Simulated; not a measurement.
# Si4Sm2Ag4, PBE: a self-consistent calculation at fixed positions

Program: an electronic-structure code (development build), plane waves with its own PAW datasets. The cell is strained, with displaced atoms. It was generated, and needn't be a real material.

## Input

Lengths are in Å, energies in eV and positions fractional. Keys for the starting density, mixing and convergence are left out.

```yaml
crystal:
  lattice:
    - [-2.07772, 2.217962, 5.372386]
    - [3.991818, -0.026403, -0.053514]
    - [-0.052805, 8.174638, 0.251313]
  atoms:
    - { symbol: Si, position: [0.745866, 0.356177, 0.309254] }
    - { symbol: Si, position: [0.706404, 0.321455, 0.850075] }
    - { symbol: Si, position: [0.242403, 0.605375, 0.18006] }
    - { symbol: Si, position: [0.230804, 0.634824, 0.691877] }
    - { symbol: Sm, position: [0.986442, 0.007192, 0.987133] }
    - { symbol: Sm, position: [0.997131, 0.973744, 0.472117] }
    - { symbol: Ag, position: [0.53083, 0.315675, 0.60071] }
    - { symbol: Ag, position: [0.482582, 0.241268, 0.13402] }
    - { symbol: Ag, position: [0.463975, 0.744454, 0.898375] }
    - { symbol: Ag, position: [0.464423, 0.743139, 0.393738] }
kpoints:
  mp_grid: { grid: [4, 5, 3], shift: [0.0, 0.5, 0.0] }
magnetization:
  spin_polarized: false
scf:
  occupations: { method: fermi_dirac }
  lower_state_search: "off"
hamiltonian:
  pseudopotentials: { kind: paw }
  xc: pbe
basis:
  ecutwfc: 420
```

## Result

- Free energy: -49384.9616 eV per cell, -4938.4962 eV per atom (its zero depends on the PAW datasets)
- Energy extrapolated to zero smearing: -49384.1934 eV per cell
- Valence electrons: 124
- k-points at the start of the run: 31
- Spin: not polarised

Electrons near each atom are the smooth valence density's integral over a sphere (radii in Å: Si 1.40, Sm 1.40, Ag 1.40). The spheres may overlap, only waves up to 11 Å⁻¹ are summed, and the values aren't ionic charges.

| Atom | Electrons |
|---|---|
| Si 1 | 3.84 |
| Si 2 | 3.96 |
| Si 3 | 4.06 |
| Si 4 | 3.63 |
| Sm 5 | 13.76 |
| Sm 6 | 13.76 |
| Ag 7 | 18.54 |
| Ag 8 | 18.76 |
| Ag 9 | 18.73 |
| Ag 10 | 18.59 |

Long-wave Fourier components of the smooth valence density, as the integral over the cell of the density times exp(-iG·r), in electrons:

| h k l | d, Å | Re | Im |
|---|---|---|---|
| 0 0 1 | 7.461 | -1.05 | -4.77 |
| 1 0 1 | 5.496 | -1.31 | -1.17 |
| 1 0 0 | 5.274 | -39.3 | -4.72 |
| 1 0 2 | 3.887 | 11.8 | 6.43 |
| 1 -1 0 | 3.765 | 13.9 | -0.27 |
| 0 0 2 | 3.731 | 26.0 | 5.41 |
| 0 1 0 | 3.701 | 10.1 | 1.87 |
| 1 0 -1 | 3.658 | 4.01 | -3.83 |
| 1 -1 1 | 3.581 | -4.43 | 4.84 |
| 0 1 1 | 3.521 | 2.76 | -5.38 |
| 1 -1 -1 | 3.178 | 0.02 | 4.12 |
| 0 1 -1 | 3.143 | 7.05 | 2.95 |
| 2 0 1 | 2.885 | 4.03 | 3.50 |
| 1 -1 2 | 2.870 | -27.4 | 0.12 |

This state isn't known to be the ground state. Spin polarisation was switched off, and a magnetic state may lie much lower.
